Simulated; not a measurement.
# Zr4Au2, r2SCAN: a self-consistent calculation at fixed positions

Program: an electronic-structure code (development build), plane waves with its own PAW datasets. The cell is disordered. It was generated, and needn't be a real material.

## Input

Lengths are in Å, energies in eV and positions fractional. Keys for the starting density, mixing and convergence are left out.

```yaml
crystal:
  lattice:
    - [5.393337, -0.308088, 1.101249]
    - [-0.389231, 4.692966, 0.38477]
    - [0.693032, 0.680522, 5.190112]
  atoms:
    - { symbol: Zr, position: [0.791797, 0.440377, 0.675898] }
    - { symbol: Zr, position: [0.424163, 0.69205, 0.451215] }
    - { symbol: Zr, position: [0.947548, 0.033084, 0.325644] }
    - { symbol: Zr, position: [0.175855, 0.090355, 0.7427] }
    - { symbol: Au, position: [0.201586, 0.594357, 0.07871] }
    - { symbol: Au, position: [0.557229, 0.262862, 0.220052] }
kpoints:
  mp_grid: { grid: [4, 4, 4], shift: [0.0, 0.5, 0.0] }
magnetization:
  spin_polarized: false
scf:
  occupations: { method: gaussian, width: 0.124 }
  lower_state_search: "off"
hamiltonian:
  pseudopotentials: { kind: paw }
  xc: r2scan
basis:
  ecutwfc: 500
```

## Result

- Free energy: -43105.6051 eV per cell, -7184.2675 eV per atom (its zero depends on the PAW datasets)
- Energy extrapolated to zero smearing: -43105.5797 eV per cell
- Valence electrons: 86
- k-points at the start of the run: 32
- Spin: not polarised

Electrons near each atom are the smooth valence density's integral over a sphere (radii in Å: Zr 1.40, Au 1.40). The spheres may overlap, only waves up to 11 Å⁻¹ are summed, and the values aren't ionic charges.

| Atom | Electrons |
|---|---|
| Zr 1 | 10.16 |
| Zr 2 | 10.35 |
| Zr 3 | 10.31 |
| Zr 4 | 10.27 |
| Au 5 | 18.08 |
| Au 6 | 18.23 |

Long-wave Fourier components of the smooth valence density, as its integral over the cell times exp(-iG·r), in electrons:

| h k l | d, Å | Re | Im |
|---|---|---|---|
| 1 0 0 | 5.126 | -3.07 | -10.2 |
| 0 0 1 | 4.848 | -0.35 | -16.5 |
| 0 1 0 | 4.542 | -9.26 | -8.08 |
| 1 0 1 | 4.369 | 3.45 | 0.10 |
| 0 1 1 | 3.826 | -11.1 | 0.63 |
| 1 -1 0 | 3.789 | -7.13 | -3.16 |
| 1 1 1 | 3.244 | 24.6 | 5.49 |
| 1 1 0 | 3.110 | 19.3 | 6.94 |
| 1 -1 1 | 3.061 | -5.13 | 4.87 |
| 1 0 -1 | 3.031 | 2.79 | -19.6 |
| 0 1 -1 | 2.965 | -4.39 | -1.14 |
| 1 -1 -1 | 2.914 | -12.7 | -5.40 |
| 2 0 1 | 2.688 | -12.4 | -28.1 |
| 1 0 2 | 2.566 | -2.03 | -8.91 |

This state isn't known to be the ground state.
